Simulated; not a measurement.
# HoO5Cl, r2SCAN: a self-consistent calculation at fixed positions

Program: an electronic-structure code (development build), plane waves with its own PAW datasets. The system is an isolated atom, molecule or cluster in a periodic box.

## Input

Lengths are in Å, energies in eV and positions fractional. Keys for the starting density, mixing and convergence are left out.

```yaml
crystal:
  lattice:
    - [17.076995, 0.0, 0.0]
    - [0.0, 17.076995, 0.0]
    - [0.0, 0.0, 17.076995]
  atoms:
    - { symbol: Ho, position: [0.5, 0.5, 0.5], spin: 4 }
    - { symbol: O, position: [0.637419958, 0.5, 0.5] }
    - { symbol: O, position: [0.5, 0.637419958, 0.5] }
    - { symbol: O, position: [0.362580042, 0.5, 0.5] }
    - { symbol: O, position: [0.5, 0.362580042, 0.5] }
    - { symbol: O, position: [0.5, 0.5, 0.637419958] }
    - { symbol: Cl, position: [0.5, 0.5, 0.344628916] }
kpoints:
  mp_grid: { grid: [1, 1, 1], shift: [0.0, 0.0, 0.0] }
magnetization:
  spin_polarized: true
scf:
  occupations: { method: gaussian, width: 0.0357 }
hamiltonian:
  pseudopotentials: { kind: paw }
  xc: r2scan
basis:
  ecutwfc: 500
```

## Result

- Free energy: -15242.5005 eV per cell, -2177.5001 eV per atom (its zero depends on the PAW datasets)
- Energy extrapolated to zero smearing: -15242.5005 eV per cell
- Valence electrons: 58
- k-points at the start of the run: 1 (the crystal's symmetry wasn't imposed)
- Spin: collinear
- Total spin moment of the cell: about 12.0 μB

Electrons near each atom are the smooth valence density's integral over a sphere (radii in Å: Ho 1.40, O 0.95, Cl 1.28). The spheres may overlap, only waves up to 11 Å⁻¹ are summed, and the values aren't ionic charges. The spin moments are the program's own, from other spheres that don't overlap.

| Atom | Electrons | Spin moment, μB |
|---|---|---|
| Ho 1 | 18.73 | 3.94 |
| O 2 | 5.19 | 1.46 |
| O 3 | 5.19 | 1.46 |
| O 4 | 5.19 | 1.46 |
| O 5 | 5.19 | 1.46 |
| O 6 | 5.22 | 1.36 |
| Cl 7 | 6.10 | 0.28 |

Long-wave Fourier components of the smooth valence density, as its integral over the cell times exp(-iG·r), in electrons:

| h k l | d, Å | Re | Im |
|---|---|---|---|
| 0 0 1 | 17.077 | -51.9 | -1.25 |
| 0 1 0 | 17.077 | -52.9 | 0.00 |
| 1 0 0 | 17.077 | -52.9 | 0.00 |
| 0 1 1 | 12.075 | 47.0 | 1.16 |
| 0 1 -1 | 12.075 | 47.0 | -1.16 |
| 1 0 1 | 12.075 | 47.0 | 1.16 |
| 1 0 -1 | 12.075 | 47.0 | -1.16 |
| 1 1 0 | 12.075 | 48.0 | 0.00 |
| 1 -1 0 | 12.075 | 47.9 | 0.00 |
| 1 1 1 | 9.859 | -42.2 | -1.05 |
| 1 1 -1 | 9.859 | -42.2 | 1.05 |
| 1 -1 1 | 9.859 | -42.2 | -1.10 |
| 1 -1 -1 | 9.859 | -42.2 | 1.10 |
| 0 0 2 | 8.539 | 38.9 | 0.40 |

This state isn't known to be the ground state.
